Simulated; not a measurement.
# B4V10Ga2, PBEsol +U: a self-consistent calculation at fixed positions

Program: an electronic-structure code (development build), plane waves with its own PAW datasets. The cell is a known structure type with other elements put in, at an estimated volume. It was generated, and needn't be a real material.

## Input

Lengths are in Å, energies in eV and positions fractional. Keys for the starting density, mixing and convergence are left out.

```yaml
crystal:
  lattice:
    - [0.0, 5.893995, 0.0]
    - [5.893995, 0.0, 0.0]
    - [2.946998, 2.946998, -5.472996]
  atoms:
    - { symbol: B, position: [0.875, 0.375, 0.0] }
    - { symbol: B, position: [0.375, 0.125, 0.0] }
    - { symbol: B, position: [0.125, 0.625, 0.0] }
    - { symbol: B, position: [0.625, 0.875, 0.0] }
    - { symbol: V, position: [0.0, 0.0, 0.0] }
    - { symbol: V, position: [0.5, 0.5, 0.0] }
    - { symbol: V, position: [0.803, 0.303, 0.714] }
    - { symbol: V, position: [0.303, 0.483, 0.714] }
    - { symbol: V, position: [0.483, 0.983, 0.714] }
    - { symbol: V, position: [0.983, 0.803, 0.714] }
    - { symbol: V, position: [0.697, 0.517, 0.286] }
    - { symbol: V, position: [0.197, 0.697, 0.286] }
    - { symbol: V, position: [0.017, 0.197, 0.286] }
    - { symbol: V, position: [0.517, 0.017, 0.286] }
    - { symbol: Ga, position: [0.25, 0.25, 0.5] }
    - { symbol: Ga, position: [0.75, 0.75, 0.5] }
kpoints:
  mp_grid: { grid: [4, 4, 4], shift: [0.0, 0.0, 0.5] }
magnetization:
  spin_polarized: false
scf:
  occupations: { method: fermi_dirac, width: 0.043 }
  lower_state_search: "off"
hamiltonian:
  pseudopotentials: { kind: paw }
  xc: pbesol
  hubbard:
    projectors: all-electron-ortho-atomic
    sites: [{ species: V, l: d, u_eff: 2.89 }]
basis:
  ecutwfc: 420
```

## Result

- Free energy: -36923.3355 eV per cell, -2307.7085 eV per atom (its zero depends on the PAW datasets)
- Energy extrapolated to zero smearing: -36923.2905 eV per cell
- Valence electrons: 168
- k-points at the start of the run: 11
- Spin: not polarised

Electrons near each atom are the smooth valence density's integral over a sphere (radii in Å: B 1.15, V 1.40, Ga 1.40). The spheres may overlap, only waves up to 11 Å⁻¹ are summed, and the values aren't ionic charges.

| Atom | Electrons |
|---|---|
| B 1 | 2.96 |
| B 2 | 2.96 |
| B 3 | 2.96 |
| B 4 | 2.96 |
| V 5 | 12.59 |
| V 6 | 12.59 |
| V 7 | 12.42 |
| V 8 | 12.42 |
| V 9 | 12.42 |
| V 10 | 12.42 |
| V 11 | 12.42 |
| V 12 | 12.42 |
| V 13 | 12.42 |
| V 14 | 12.42 |
| Ga 15 | 12.85 |
| Ga 16 | 12.85 |

Eigenvalues of the Hubbard occupation matrices (for one spin):

- V 5 3d: 0.24 0.31 0.44 0.47 0.47
- V 6 3d: 0.24 0.31 0.44 0.47 0.47
- V 7 3d: 0.31 0.32 0.39 0.46 0.47
- V 8 3d: 0.31 0.32 0.39 0.46 0.47
- V 9 3d: 0.31 0.32 0.39 0.46 0.47
- V 10 3d: 0.31 0.32 0.39 0.46 0.47
- V 11 3d: 0.31 0.32 0.39 0.46 0.47
- V 12 3d: 0.31 0.32 0.39 0.46 0.47
- V 13 3d: 0.31 0.32 0.39 0.46 0.47
- V 14 3d: 0.31 0.32 0.39 0.46 0.47

Long-wave Fourier components of the smooth valence density, as its integral over the cell times exp(-iG·r), in electrons:

| h k l | d, Å | Re | Im |
|---|---|---|---|
| 0 0 1 | 5.473 | -11.1 | 0.00 |
| 1 1 1 | 4.168 | 14.2 | 0.00 |
| 1 -1 0 | 4.168 | 14.2 | 0.00 |
| 1 1 2 | 3.316 | 0.07 | 0.00 |
| 1 -1 1 | 3.316 | 0.07 | 0.00 |
| 1 -1 -1 | 3.316 | 0.07 | 0.00 |
| 1 1 0 | 3.316 | 0.07 | 0.00 |
| 0 2 1 | 2.947 | 6.52 | 0.00 |
| 2 0 1 | 2.947 | 6.52 | 0.00 |
| 0 0 2 | 2.736 | -18.1 | 0.00 |
| 0 2 2 | 2.595 | 3.66 | 0.00 |
| 2 0 0 | 2.595 | 3.66 | 0.00 |
| 2 0 2 | 2.595 | 3.66 | 0.00 |
| 0 2 0 | 2.595 | 3.66 | 0.00 |

This state isn't known to be the ground state.
